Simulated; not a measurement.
# Se2LiTi, PBE: a self-consistent calculation at fixed positions

Program: an electronic-structure code (development build), plane waves with its own PAW datasets. The cell is a known structure type with other elements put in, at an estimated volume. It was generated, and needn't be a real material.

## Input

Lengths are in Å, energies in eV and positions fractional. Keys for the starting density, mixing and convergence are left out.

```yaml
crystal:
  lattice:
    - [3.519441, 0.0, 0.0]
    - [-1.759721, 3.04793, 0.0]
    - [0.0, 0.0, 6.390759]
  atoms:
    - { symbol: Se, position: [0.3333, 0.6667, 0.235] }
    - { symbol: Se, position: [0.6667, 0.3333, 0.765] }
    - { symbol: Li, position: [0.0, 0.0, 0.5] }
    - { symbol: Ti, position: [0.0, 0.0, 0.0] }
kpoints:
  mp_grid: { grid: [6, 6, 3], shift: [0.0, 0.0, 0.0] }
magnetization:
  spin_polarized: false
scf:
  occupations: { method: fermi_dirac }
  lower_state_search: "off"
hamiltonian:
  pseudopotentials: { kind: paw }
  xc: pbe
basis:
  ecutwfc: 420
```

## Result

- Free energy: -13647.3345 eV per cell, -3411.8336 eV per atom (its zero depends on the PAW datasets)
- Energy extrapolated to zero smearing: -13647.2970 eV per cell
- Valence electrons: 47
- k-points at the start of the run: 34
- Spin: not polarised

Electrons near each atom are the smooth valence density's integral over a sphere (radii in Å: Se 1.40, Li 1.40, Ti 1.40). The spheres may overlap, only waves up to 11 Å⁻¹ are summed, and the values aren't ionic charges.

| Atom | Electrons |
|---|---|
| Se 1 | 15.26 |
| Se 2 | 15.26 |
| Li 3 | 2.83 |
| Ti 4 | 11.13 |

Long-wave Fourier components of the smooth valence density, as the integral over the cell of the density times exp(-iG·r), in electrons:

| h k l | d, Å | Re | Im |
|---|---|---|---|
| 0 0 1 | 6.391 | 10.7 | 0.00 |
| 0 0 2 | 3.195 | -12.9 | 0.00 |
| 0 1 0 | 3.048 | -1.77 | 0.00 |
| 1 0 0 | 3.048 | -1.77 | 0.00 |
| 1 -1 0 | 3.048 | -1.79 | 0.00 |
| 0 1 1 | 2.751 | 21.8 | 0.00 |
| 0 1 -1 | 2.751 | -13.7 | 0.00 |
| 1 0 1 | 2.751 | -13.7 | 0.00 |
| 1 0 -1 | 2.751 | 21.8 | 0.00 |
| 1 -1 1 | 2.751 | 21.8 | 0.00 |
| 1 -1 -1 | 2.751 | -13.7 | 0.00 |
| 0 1 2 | 2.205 | 18.1 | 0.00 |
| 0 1 -2 | 2.205 | 12.6 | 0.00 |
| 1 0 2 | 2.205 | 12.6 | 0.00 |

This state isn't known to be the ground state.
